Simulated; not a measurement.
# Ba2WO6Mn, r2SCAN: a self-consistent calculation at fixed positions

Program: an electronic-structure code (development build), plane waves with its own PAW datasets. The cell is a known structure type with other elements put in, at an estimated volume. It was generated, and needn't be a real material.

## Input

Lengths are in Å, energies in eV and positions fractional. Keys for the starting density, mixing and convergence are left out.

```yaml
crystal:
  lattice:
    - [0.0, 4.11960788, 4.11960788]
    - [4.11960788, 0.0, 4.11960788]
    - [4.11960788, 4.11960788, 0.0]
  atoms:
    - { symbol: Ba, position: [0.25, 0.25, 0.25] }
    - { symbol: Ba, position: [0.75, 0.75, 0.75] }
    - { symbol: W, position: [0.0, 0.0, 0.0] }
    - { symbol: O, position: [0.7682, 0.2318, 0.2318] }
    - { symbol: O, position: [0.2318, 0.7682, 0.2318] }
    - { symbol: O, position: [0.2318, 0.7682, 0.7682] }
    - { symbol: O, position: [0.7682, 0.2318, 0.7682] }
    - { symbol: O, position: [0.2318, 0.2318, 0.7682] }
    - { symbol: O, position: [0.7682, 0.7682, 0.2318] }
    - { symbol: Mn, position: [0.5, 0.5, 0.5] }
kpoints:
  mp_grid: { grid: [4, 4, 4], shift: [0.0, 0.0, 0.0] }
magnetization:
  spin_polarized: false
scf:
  occupations: { method: fermi_dirac }
  lower_state_search: "off"
hamiltonian:
  pseudopotentials: { kind: paw }
  xc: r2scan
basis:
  ecutwfc: 500
```

## Result

- Free energy: -29650.8761 eV per cell, -2965.0876 eV per atom (its zero depends on the PAW datasets)
- Energy extrapolated to zero smearing: -29650.7706 eV per cell
- Valence electrons: 85
- k-points at the start of the run: 8
- Spin: not polarised

Electrons near each atom are the smooth valence density's integral over a sphere (radii in Å: Ba 1.40, W 1.40, O 0.95, Mn 1.40). The spheres may overlap, only waves up to 11 Å⁻¹ are summed, and the values aren't ionic charges.

| Atom | Electrons |
|---|---|
| Ba 1 | 7.36 |
| Ba 2 | 7.36 |
| W 3 | 13.62 |
| O 4 | 5.76 |
| O 5 | 5.76 |
| O 6 | 5.76 |
| O 7 | 5.76 |
| O 8 | 5.76 |
| O 9 | 5.76 |
| Mn 10 | 14.13 |

Long-wave Fourier components of the smooth valence density, as the integral over the cell of the density times exp(-iG·r), in electrons:

| h k l | d, Å | Re | Im |
|---|---|---|---|
| 0 0 1 | 4.757 | 1.37 | 0.00 |
| 0 1 0 | 4.757 | 1.37 | 0.00 |
| 1 0 0 | 4.757 | 1.37 | 0.00 |
| 1 1 1 | 4.757 | 1.37 | 0.00 |
| 0 1 1 | 4.120 | 21.4 | 0.00 |
| 1 0 1 | 4.120 | 21.4 | 0.00 |
| 1 1 0 | 4.120 | 21.4 | 0.00 |
| 1 2 1 | 2.913 | 15.0 | 0.00 |
| 2 1 1 | 2.913 | 15.0 | 0.00 |
| 0 1 -1 | 2.913 | 15.0 | 0.00 |
| 1 0 -1 | 2.913 | 15.0 | 0.00 |
| 1 1 2 | 2.913 | 15.0 | 0.00 |
| 1 -1 0 | 2.913 | 15.0 | 0.00 |
| 0 1 2 | 2.484 | -4.36 | 0.00 |

This state isn't known to be the ground state. Spin polarisation was switched off, and a magnetic state may lie much lower.
